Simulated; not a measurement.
# Mn2Cl6Cs2, r2SCAN: a self-consistent calculation at fixed positions

Program: an electronic-structure code (development build), plane waves with its own PAW datasets. The cell is disordered. It was generated, and needn't be a real material.

## Input

Lengths are in Å, energies in eV and positions fractional. Keys for the starting density, mixing and convergence are left out.

```yaml
crystal:
  lattice:
    - [6.354535, 0.426349, 0.870165]
    - [0.13193, 7.214999, 0.159175]
    - [-0.381285, -0.510916, 6.903642]
  atoms:
    - { symbol: Mn, position: [0.181469, 0.370757, 0.39651] }
    - { symbol: Mn, position: [0.612146, 0.922064, 0.522857] }
    - { symbol: Cl, position: [0.270561, 0.987548, 0.300395] }
    - { symbol: Cl, position: [0.82108, 0.191674, 0.330786] }
    - { symbol: Cl, position: [0.129572, 0.448913, 0.943008] }
    - { symbol: Cl, position: [0.822214, 0.384465, 0.652876] }
    - { symbol: Cl, position: [0.41065, 0.251548, 0.705343] }
    - { symbol: Cl, position: [0.475164, 0.578686, 0.61257] }
    - { symbol: Cs, position: [0.603659, 0.575948, 0.103461] }
    - { symbol: Cs, position: [0.016188, 0.985307, 0.873113] }
kpoints:
  mp_grid: { grid: [3, 3, 3], shift: [0.5, 0.5, 0.0] }
magnetization:
  spin_polarized: false
scf:
  occupations: { method: fermi_dirac }
  lower_state_search: "off"
hamiltonian:
  pseudopotentials: { kind: paw }
  xc: r2scan
basis:
  ecutwfc: 500
```

## Result

- Free energy: -25680.9641 eV per cell, -2568.0964 eV per atom (its zero depends on the PAW datasets)
- Energy extrapolated to zero smearing: -25680.7793 eV per cell
- Valence electrons: 90
- k-points at the start of the run: 14
- Spin: not polarised

Electrons near each atom are the smooth valence density's integral over a sphere (radii in Å: Mn 1.40, Cl 1.28, Cs 1.40). The spheres may overlap, only waves up to 11 Å⁻¹ are summed, and the values aren't ionic charges.

| Atom | Electrons |
|---|---|
| Mn 1 | 13.57 |
| Mn 2 | 13.67 |
| Cl 3 | 6.15 |
| Cl 4 | 6.18 |
| Cl 5 | 6.17 |
| Cl 6 | 6.18 |
| Cl 7 | 6.18 |
| Cl 8 | 6.18 |
| Cs 9 | 6.68 |
| Cs 10 | 6.67 |

Long-wave Fourier components of the smooth valence density, as its integral over the cell times exp(-iG·r), in electrons:

| h k l | d, Å | Re | Im |
|---|---|---|---|
| 0 1 0 | 7.178 | -4.29 | -14.5 |
| 0 0 1 | 6.901 | -23.0 | 0.39 |
| 1 0 0 | 6.383 | -5.73 | -3.97 |
| 0 1 -1 | 5.130 | -3.90 | 7.76 |
| 1 1 0 | 5.003 | -12.1 | -4.47 |
| 1 0 1 | 4.886 | 6.72 | -6.28 |
| 0 1 1 | 4.832 | -7.98 | 4.70 |
| 1 -1 0 | 4.566 | 5.39 | 21.3 |
| 1 0 -1 | 4.508 | 17.7 | 1.51 |
| 1 1 1 | 4.093 | 10.1 | 1.04 |
| 1 1 -1 | 4.010 | 20.7 | -5.47 |
| 1 -1 1 | 3.987 | 12.4 | -15.4 |
| 1 -1 -1 | 3.651 | 0.33 | -17.8 |
| 0 2 0 | 3.589 | 15.2 | 18.9 |

This state isn't known to be the ground state.
